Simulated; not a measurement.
# Hf2Cs4B12, PBE: a self-consistent calculation at fixed positions

Program: an electronic-structure code (development build), plane waves with its own PAW datasets. The cell is disordered. It was generated, and needn't be a real material.

## Input

Lengths are in Å, energies in eV and positions fractional. Keys for the starting density, mixing and convergence are left out.

```yaml
crystal:
  lattice:
    - [6.807123, 0.537276, -0.104031]
    - [0.293815, 7.370954, -0.541723]
    - [0.675472, -1.437958, 6.826644]
  atoms:
    - { symbol: Hf, position: [0.927788, 0.199136, 0.378896] }
    - { symbol: Hf, position: [0.125867, 0.503875, 0.075675] }
    - { symbol: Cs, position: [0.46888, 0.113204, 0.948711] }
    - { symbol: Cs, position: [0.352769, 0.455766, 0.478634] }
    - { symbol: Cs, position: [0.819928, 0.670308, 0.560509] }
    - { symbol: Cs, position: [0.397748, 0.931033, 0.393697] }
    - { symbol: B, position: [0.848264, 0.164442, 0.801838] }
    - { symbol: B, position: [0.692194, 0.421674, 0.770046] }
    - { symbol: B, position: [0.336148, 0.681996, 0.921066] }
    - { symbol: B, position: [0.936697, 0.736022, 0.948426] }
    - { symbol: B, position: [0.650117, 0.181962, 0.606694] }
    - { symbol: B, position: [0.170577, 0.909597, 0.066384] }
    - { symbol: B, position: [0.069161, 0.056665, 0.902669] }
    - { symbol: B, position: [0.14314, 0.779868, 0.778223] }
    - { symbol: B, position: [0.014848, 0.834765, 0.258708] }
    - { symbol: B, position: [0.766514, 0.895673, 0.167181] }
    - { symbol: B, position: [0.011046, 0.983469, 0.572418] }
    - { symbol: B, position: [0.661924, 0.548876, 0.178973] }
kpoints:
  mp_grid: { grid: [3, 3, 3], shift: [0.5, 0.5, 0.5] }
magnetization:
  spin_polarized: false
scf:
  occupations: { method: fermi_dirac, width: 0.1103 }
  lower_state_search: "off"
hamiltonian:
  pseudopotentials: { kind: paw }
  xc: pbe
basis:
  ecutwfc: 420
```

## Result

- Free energy: -55970.8534 eV per cell, -3109.4919 eV per atom (its zero depends on the PAW datasets)
- Energy extrapolated to zero smearing: -55970.6509 eV per cell
- Valence electrons: 124
- k-points at the start of the run: 14
- Spin: not polarised

Electrons near each atom are the smooth valence density's integral over a sphere (radii in Å: Hf 1.40, Cs 1.40, B 1.15). The spheres may overlap, only waves up to 11 Å⁻¹ are summed, and the values aren't ionic charges.

| Atom | Electrons |
|---|---|
| Hf 1 | 23.83 |
| Hf 2 | 23.84 |
| Cs 3 | 6.78 |
| Cs 4 | 6.75 |
| Cs 5 | 6.80 |
| Cs 6 | 6.80 |
| B 7 | 2.58 |
| B 8 | 2.33 |
| B 9 | 2.55 |
| B 10 | 2.67 |
| B 11 | 2.62 |
| B 12 | 2.83 |
| B 13 | 2.60 |
| B 14 | 2.74 |
| B 15 | 2.79 |
| B 16 | 2.51 |
| B 17 | 2.49 |
| B 18 | 2.06 |

Long-wave Fourier components of the smooth valence density, as its integral over the cell times exp(-iG·r), in electrons:

| h k l | d, Å | Re | Im |
|---|---|---|---|
| 0 1 0 | 7.045 | -7.18 | -12.1 |
| 1 0 0 | 6.745 | 33.3 | -6.78 |
| 0 0 1 | 6.710 | 0.29 | -21.9 |
| 0 1 -1 | 5.734 | -8.04 | 10.2 |
| 1 1 0 | 5.261 | 3.64 | 5.46 |
| 1 0 1 | 5.020 | -2.65 | -38.6 |
| 1 -1 0 | 4.559 | -16.6 | 22.4 |
| 1 0 -1 | 4.531 | 5.25 | -4.59 |
| 1 1 -1 | 4.432 | -15.6 | 22.4 |
| 1 -1 1 | 4.308 | 7.37 | 0.68 |
| 0 1 1 | 4.291 | -24.8 | 16.2 |
| 1 1 1 | 3.899 | -25.2 | 23.6 |
| 0 2 -1 | 3.560 | 23.6 | 5.82 |
| 0 2 0 | 3.523 | 7.32 | -14.2 |

This state isn't known to be the ground state.
